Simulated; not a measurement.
# Ho4Si8Pt7, a composed functional: a self-consistent calculation at fixed positions

Program: an electronic-structure code (development build), plane waves with its own PAW datasets. The cell is a crystal's, with a point defect. It was generated, and needn't be a real material.

## Input

Lengths are in Å, energies in eV and positions fractional. Keys for the starting density, mixing and convergence are left out.

```yaml
crystal:
  lattice:
    - [2.079254, 6.285727, 5.07196]
    - [6.075631, -2.000325, 5.020232]
    - [1.988173, 2.03585, -4.958373]
  atoms:
    - { symbol: Ho, position: [0.009954, 0.99793, 0.021096] }
    - { symbol: Ho, position: [0.010404, 0.504215, 0.526588] }
    - { symbol: Ho, position: [0.520544, 0.261451, 0.750987] }
    - { symbol: Ho, position: [0.507509, 0.770487, 0.258421] }
    - { symbol: Si, position: [0.204296, 0.089035, 0.524615] }
    - { symbol: Si, position: [0.183842, 0.618472, 0.021863] }
    - { symbol: Si, position: [0.733233, 0.296062, 0.314468] }
    - { symbol: Si, position: [0.686491, 0.846921, 0.774185] }
    - { symbol: Si, position: [0.316917, 0.152082, 0.235806] }
    - { symbol: Si, position: [0.319642, 0.655511, 0.722435] }
    - { symbol: Si, position: [0.804927, 0.44232, 0.996563] }
    - { symbol: Si, position: [0.820262, 0.918231, 0.459408] }
    - { symbol: Pt, position: [0.390437, 0.928976, 0.811029] }
    - { symbol: Pt, position: [0.870676, 0.179189, 0.557145] }
    - { symbol: Pt, position: [0.858793, 0.693415, 0.047306] }
    - { symbol: Pt, position: [0.117027, 0.289261, 0.919705] }
    - { symbol: Pt, position: [0.153008, 0.838405, 0.422678] }
    - { symbol: Pt, position: [0.606218, 0.0813, 0.191183] }
    - { symbol: Pt, position: [0.605293, 0.540779, 0.659064] }
kpoints:
  mp_grid: { grid: [3, 3, 4], shift: [0.5, 0.5, 0.0] }
magnetization:
  spin_polarized: false
scf:
  occupations: { method: fermi_dirac }
  lower_state_search: "off"
hamiltonian:
  pseudopotentials: { kind: paw }
  xc: { exchange: { b88: 0.78, rpbe: 0.22 }, correlation: pbe }
basis:
  ecutwfc: 420
```

## Result

- Free energy: -138400.4456 eV per cell, -7284.2340 eV per atom (its zero depends on the PAW datasets)
- Energy extrapolated to zero smearing: -138399.0317 eV per cell
- Valence electrons: 242
- k-points at the start of the run: 19
- Spin: not polarised

Electrons near each atom are the smooth valence density's integral over a sphere (radii in Å: Ho 1.40, Si 1.40, Pt 1.40). The spheres may overlap, only waves up to 11 Å⁻¹ are summed, and the values aren't ionic charges.

| Atom | Electrons |
|---|---|
| Ho 1 | 19.03 |
| Ho 2 | 18.94 |
| Ho 3 | 18.97 |
| Ho 4 | 19.01 |
| Si 5 | 4.50 |
| Si 6 | 3.60 |
| Si 7 | 5.10 |
| Si 8 | 3.89 |
| Si 9 | 3.82 |
| Si 10 | 3.88 |
| Si 11 | 3.97 |
| Si 12 | 4.04 |
| Pt 13 | 17.38 |
| Pt 14 | 17.74 |
| Pt 15 | 17.46 |
| Pt 16 | 17.20 |
| Pt 17 | 17.48 |
| Pt 18 | 17.46 |
| Pt 19 | 17.37 |

Long-wave Fourier components of the smooth valence density, as its integral over the cell times exp(-iG·r), in electrons:

| h k l | d, Å | Re | Im |
|---|---|---|---|
| 1 0 0 | 7.720 | 5.23 | 11.2 |
| 0 1 0 | 7.120 | 21.3 | 2.95 |
| 1 1 0 | 6.446 | 0.17 | -19.6 |
| 0 0 1 | 5.322 | 1.59 | 13.9 |
| 0 1 -1 | 5.145 | -9.57 | 23.5 |
| 1 1 -1 | 4.993 | -32.9 | 1.15 |
| 1 -1 0 | 4.520 | -14.9 | -6.95 |
| 1 0 -1 | 4.469 | -6.54 | 5.06 |
| 1 0 1 | 4.300 | 7.53 | -9.33 |
| 2 1 0 | 4.017 | -12.6 | 5.58 |
| 2 0 0 | 3.860 | 53.2 | -20.3 |
| 1 -1 1 | 3.807 | 47.6 | 6.33 |
| 1 2 -1 | 3.791 | -21.3 | 5.73 |
| 1 2 0 | 3.758 | 52.1 | -0.92 |

This state isn't known to be the ground state.
